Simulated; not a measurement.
# Ta3Ge6, PBE: a self-consistent calculation at fixed positions

Program: an electronic-structure code (development build), plane waves with its own PAW datasets. The cell is strained, with displaced atoms. It was generated, and needn't be a real material.

## Input

Lengths are in Å, energies in eV and positions fractional. Keys for the starting density, mixing and convergence are left out.

```yaml
crystal:
  lattice:
    - [2.444174, 4.447612, 0.048346]
    - [-2.595213, 4.534814, 0.120825]
    - [-0.111832, 0.150703, 7.841299]
  atoms:
    - { symbol: Ta, position: [0.508405, 0.51867, 0.504969] }
    - { symbol: Ta, position: [0.48332, 0.040224, 0.846526] }
    - { symbol: Ta, position: [0.001948, 0.481812, 0.188661] }
    - { symbol: Ge, position: [0.142397, 0.130849, 0.507349] }
    - { symbol: Ge, position: [0.776292, 0.420294, 0.818118] }
    - { symbol: Ge, position: [0.704563, 0.132349, 0.144951] }
    - { symbol: Ge, position: [0.809118, 0.795565, 0.480496] }
    - { symbol: Ge, position: [0.056194, 0.716257, 0.811557] }
    - { symbol: Ge, position: [0.317099, 0.783897, 0.158244] }
kpoints:
  mp_grid: { grid: [4, 4, 3], shift: [0.5, 0.5, 0.5] }
magnetization:
  spin_polarized: false
scf:
  occupations: { method: fermi_dirac }
  lower_state_search: "off"
hamiltonian:
  pseudopotentials: { kind: paw }
  xc: pbe
basis:
  ecutwfc: 420
```

## Result

- Free energy: -55564.4159 eV per cell, -6173.8240 eV per atom (its zero depends on the PAW datasets)
- Energy extrapolated to zero smearing: -55564.3284 eV per cell
- Valence electrons: 123
- k-points at the start of the run: 24
- Spin: not polarised

Electrons near each atom are the smooth valence density's integral over a sphere (radii in Å: Ta 1.40, Ge 1.40). The spheres may overlap, only waves up to 11 Å⁻¹ are summed, and the values aren't ionic charges.

| Atom | Electrons |
|---|---|
| Ta 1 | 11.01 |
| Ta 2 | 10.99 |
| Ta 3 | 10.90 |
| Ge 4 | 12.88 |
| Ge 5 | 12.94 |
| Ge 6 | 12.86 |
| Ge 7 | 12.93 |
| Ge 8 | 12.94 |
| Ge 9 | 12.86 |

Long-wave Fourier components of the smooth valence density, as its integral over the cell times exp(-iG·r), in electrons:

| h k l | d, Å | Re | Im |
|---|---|---|---|
| 0 0 1 | 7.835 | -1.17 | 0.85 |
| 1 1 0 | 4.487 | 0.68 | -1.97 |
| 0 1 0 | 4.455 | -0.60 | 8.85 |
| 1 0 0 | 4.330 | 6.96 | 9.05 |
| 1 1 1 | 3.958 | 5.24 | 3.12 |
| 0 1 1 | 3.946 | 0.27 | -6.77 |
| 0 0 2 | 3.917 | -1.23 | -1.52 |
| 1 1 -1 | 3.832 | 3.67 | 13.0 |
| 0 1 -1 | 3.803 | 0.26 | 2.45 |
| 1 0 -1 | 3.799 | 0.37 | -0.96 |
| 1 0 1 | 3.781 | -7.97 | 3.91 |
| 1 1 2 | 3.007 | -3.72 | -17.8 |
| 0 1 2 | 3.007 | 6.51 | -7.07 |
| 1 0 -2 | 2.913 | 1.61 | -4.78 |

This state isn't known to be the ground state.
